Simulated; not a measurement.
# O4Ir2, a composed functional: a self-consistent calculation at fixed positions

Program: an electronic-structure code (development build), plane waves with its own PAW datasets. The cell is a known structure type with other elements put in, at an estimated volume. It was generated, and needn't be a real material.

## Input

Lengths are in Å, energies in eV and positions fractional. Keys for the starting density, mixing and convergence are left out.

```yaml
crystal:
  lattice:
    - [4.498012, 0.0, 0.0]
    - [0.0, 4.498012, 0.0]
    - [0.0, 0.0, 3.096203]
  atoms:
    - { symbol: O, position: [0.307, 0.307, 0.0] }
    - { symbol: O, position: [0.193, 0.807, 0.5] }
    - { symbol: O, position: [0.693, 0.693, 0.0] }
    - { symbol: O, position: [0.807, 0.193, 0.5] }
    - { symbol: Ir, position: [0.0, 0.0, 0.0], spin: 1.0 }
    - { symbol: Ir, position: [0.5, 0.5, 0.5], spin: -1.0 }
kpoints:
  mp_grid: { grid: [4, 4, 6], shift: [0, 0, 0] }
magnetization:
  spin_polarized: true
scf:
  occupations: { method: gaussian, width: 0.0106 }
hamiltonian:
  pseudopotentials: { kind: paw }
  xc:
    exchange: hjs_pbesol
    correlation: pbesol
    exx: { coeff: 0.151, omega: 0.29 }
basis:
  ecutwfc: 420
```

## Result

- Free energy: -25884.6885 eV per cell, -4314.1148 eV per atom (its zero depends on the PAW datasets)
- Energy extrapolated to zero smearing: -25884.6885 eV per cell
- Valence electrons: 58
- k-points at the start of the run: 28
- Spin: collinear
- Total spin moment of the cell: about 1.1 μB

Electrons near each atom are the smooth valence density's integral over a sphere (radii in Å: O 0.95, Ir 1.40). The spheres may overlap, only waves up to 11 Å⁻¹ are summed, and the values aren't ionic charges. The spin moments are the program's own, from other spheres that don't overlap.

| Atom | Electrons | Spin moment, μB |
|---|---|---|
| O 1 | 5.80 | 0.10 |
| O 2 | 5.80 | 0.10 |
| O 3 | 5.80 | 0.10 |
| O 4 | 5.80 | 0.10 |
| Ir 5 | 16.71 | 0.24 |
| Ir 6 | 16.71 | 0.24 |

Long-wave Fourier components of the smooth valence density, as its integral over the cell times exp(-iG·r), in electrons:

| h k l | d, Å | Re | Im |
|---|---|---|---|
| 1 1 0 | 3.181 | 22.7 | 0.00 |
| 1 -1 0 | 3.181 | 22.7 | 0.00 |
| 0 1 1 | 2.550 | 11.0 | 0.00 |
| 0 1 -1 | 2.550 | 11.0 | 0.00 |
| 1 0 1 | 2.550 | 11.0 | 0.00 |
| 1 0 -1 | 2.550 | 11.0 | 0.00 |
| 0 2 0 | 2.249 | 3.54 | 0.00 |
| 2 0 0 | 2.249 | 3.54 | 0.00 |
| 1 1 1 | 2.219 | -11.9 | 0.00 |
| 1 1 -1 | 2.219 | -11.9 | 0.00 |
| 1 -1 1 | 2.219 | 11.9 | 0.00 |
| 1 -1 -1 | 2.219 | 11.9 | 0.00 |
| 1 2 0 | 2.012 | 7.47 | 0.00 |
| 1 -2 0 | 2.012 | -7.47 | 0.00 |

This state isn't known to be the ground state.
